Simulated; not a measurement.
# F2Eu2, r2SCAN +U: a self-consistent calculation at fixed positions

Program: an electronic-structure code (development build), plane waves with its own PAW datasets. The cell is a known structure type with other elements put in, at an estimated volume. It was generated, and needn't be a real material.

## Input

Lengths are in Å, energies in eV and positions fractional. Keys for the starting density, mixing and convergence are left out.

```yaml
crystal:
  lattice:
    - [2.58289744, 5.16579489, 2.58289744]
    - [2.58289744, 0.0, 2.58289744]
    - [-2.58289744, 0.0, 2.58289744]
  atoms:
    - { symbol: F, position: [0.0, 0.5, 0.5] }
    - { symbol: F, position: [0.5, 0.5, 0.0] }
    - { symbol: Eu, position: [0.0, 0.0, 0.0] }
    - { symbol: Eu, position: [0.5, 0.0, 0.5] }
kpoints:
  mp_grid: { grid: [4, 6, 5], shift: [0.5, 0.5, 0.5] }
magnetization:
  spin_polarized: true
scf:
  occupations: { method: fermi_dirac, width: 0.0264 }
hamiltonian:
  pseudopotentials: { kind: paw }
  xc: r2scan
  hubbard:
    projectors: all-electron-ortho-atomic
    sites: [{ species: Eu, l: f, u: 5.41, j: 0.68 }]
basis:
  ecutwfc: 500
```

## Result

- Free energy: -19184.1204 eV per cell, -4796.0301 eV per atom (its zero depends on the PAW datasets)
- Energy extrapolated to zero smearing: -19184.1178 eV per cell
- Valence electrons: 48
- k-points at the start of the run: 36
- Spin: collinear
- Total spin moment of the cell: about 15.8 μB

Electrons near each atom are the smooth valence density's integral over a sphere (radii in Å: F 0.96, Eu 1.40). The spheres may overlap, only waves up to 11 Å⁻¹ are summed, and the values aren't ionic charges. The spin moments are the program's own, from other spheres that don't overlap.

| Atom | Electrons | Spin moment, μB |
|---|---|---|
| F 1 | 6.76 | 0.08 |
| F 2 | 6.76 | 0.08 |
| Eu 3 | 15.00 | 6.99 |
| Eu 4 | 15.00 | 6.99 |

Long-wave Fourier components of the smooth valence density, as its integral over the cell times exp(-iG·r), in electrons:

| h k l | d, Å | Re | Im |
|---|---|---|---|
| 0 1 0 | 2.982 | 8.66 | 0.00 |
| 1 0 1 | 2.982 | 8.66 | 0.00 |
| 1 0 -1 | 2.982 | 8.66 | 0.00 |
| 2 1 0 | 2.982 | 8.65 | 0.00 |
| 2 0 0 | 2.583 | 27.0 | 0.00 |
| 1 1 1 | 2.583 | 27.0 | 0.00 |
| 1 1 -1 | 2.583 | 27.0 | 0.00 |
| 1 -1 1 | 1.826 | 17.6 | 0.00 |
| 1 -1 -1 | 1.826 | 17.6 | 0.00 |
| 3 1 1 | 1.826 | 17.6 | 0.00 |
| 3 1 -1 | 1.826 | 17.6 | 0.00 |
| 0 0 2 | 1.826 | 17.6 | 0.00 |
| 2 2 0 | 1.826 | 17.6 | 0.00 |
| 2 -1 0 | 1.558 | 1.59 | 0.00 |

This state isn't known to be the ground state.
